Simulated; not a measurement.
# Sc3SnB, LDA: a self-consistent calculation at fixed positions

Program: an electronic-structure code (development build), plane waves with its own PAW datasets. The cell is strained, with displaced atoms. It was generated, and needn't be a real material.

## Input

Lengths are in Å, energies in eV and positions fractional. Keys for the starting density, mixing and convergence are left out.

```yaml
crystal:
  lattice:
    - [4.666738, 0.018784, -0.059231]
    - [0.018784, 4.569867, -0.063288]
    - [-0.059231, -0.063288, 4.468863]
  atoms:
    - { symbol: Sc, position: [0.011201, 0.479526, 0.512595] }
    - { symbol: Sc, position: [0.51324, 0.004846, 0.494739] }
    - { symbol: Sc, position: [0.514431, 0.513706, 0.980412] }
    - { symbol: Sn, position: [0.958742, 0.978325, 0.012324] }
    - { symbol: B, position: [0.508236, 0.483544, 0.488369] }
kpoints:
  mp_grid: { grid: [4, 4, 4], shift: [0.5, 0.0, 0.5] }
magnetization:
  spin_polarized: false
scf:
  occupations: { method: fermi_dirac }
  lower_state_search: "off"
hamiltonian:
  pseudopotentials: { kind: paw }
  xc: lda
basis:
  ecutwfc: 420
```

## Result

- Free energy: -12299.2928 eV per cell, -2459.8586 eV per atom (its zero depends on the PAW datasets)
- Energy extrapolated to zero smearing: -12299.2692 eV per cell
- Valence electrons: 50
- k-points at the start of the run: 32
- Spin: not polarised

Electrons near each atom are the smooth valence density's integral over a sphere (radii in Å: Sc 1.40, Sn 1.40, B 1.15). The spheres may overlap, only waves up to 11 Å⁻¹ are summed, and the values aren't ionic charges.

| Atom | Electrons |
|---|---|
| Sc 1 | 9.66 |
| Sc 2 | 9.73 |
| Sc 3 | 9.78 |
| Sn 4 | 12.39 |
| B 5 | 3.02 |

Long-wave Fourier components of the smooth valence density, as its integral over the cell times exp(-iG·r), in electrons:

| h k l | d, Å | Re | Im |
|---|---|---|---|
| 1 0 0 | 4.665 | -0.23 | 3.84 |
| 0 1 0 | 4.568 | 0.11 | 0.61 |
| 0 0 1 | 4.466 | 0.05 | 0.41 |
| 1 1 0 | 3.277 | 3.11 | 2.69 |
| 1 0 -1 | 3.269 | 3.44 | 3.31 |
| 1 -1 0 | 3.252 | 3.88 | 2.45 |
| 0 1 -1 | 3.239 | 3.60 | 5.15 |
| 1 0 1 | 3.186 | 3.64 | 2.02 |
| 0 1 1 | 3.150 | 3.59 | 0.86 |
| 1 1 -1 | 2.691 | 22.1 | 1.59 |
| 1 -1 1 | 2.631 | 22.6 | -0.55 |
| 1 -1 -1 | 2.627 | 22.6 | -0.17 |
| 1 1 1 | 2.595 | 22.2 | 1.21 |
| 2 0 0 | 2.333 | 20.9 | 0.62 |

This state isn't known to be the ground state.
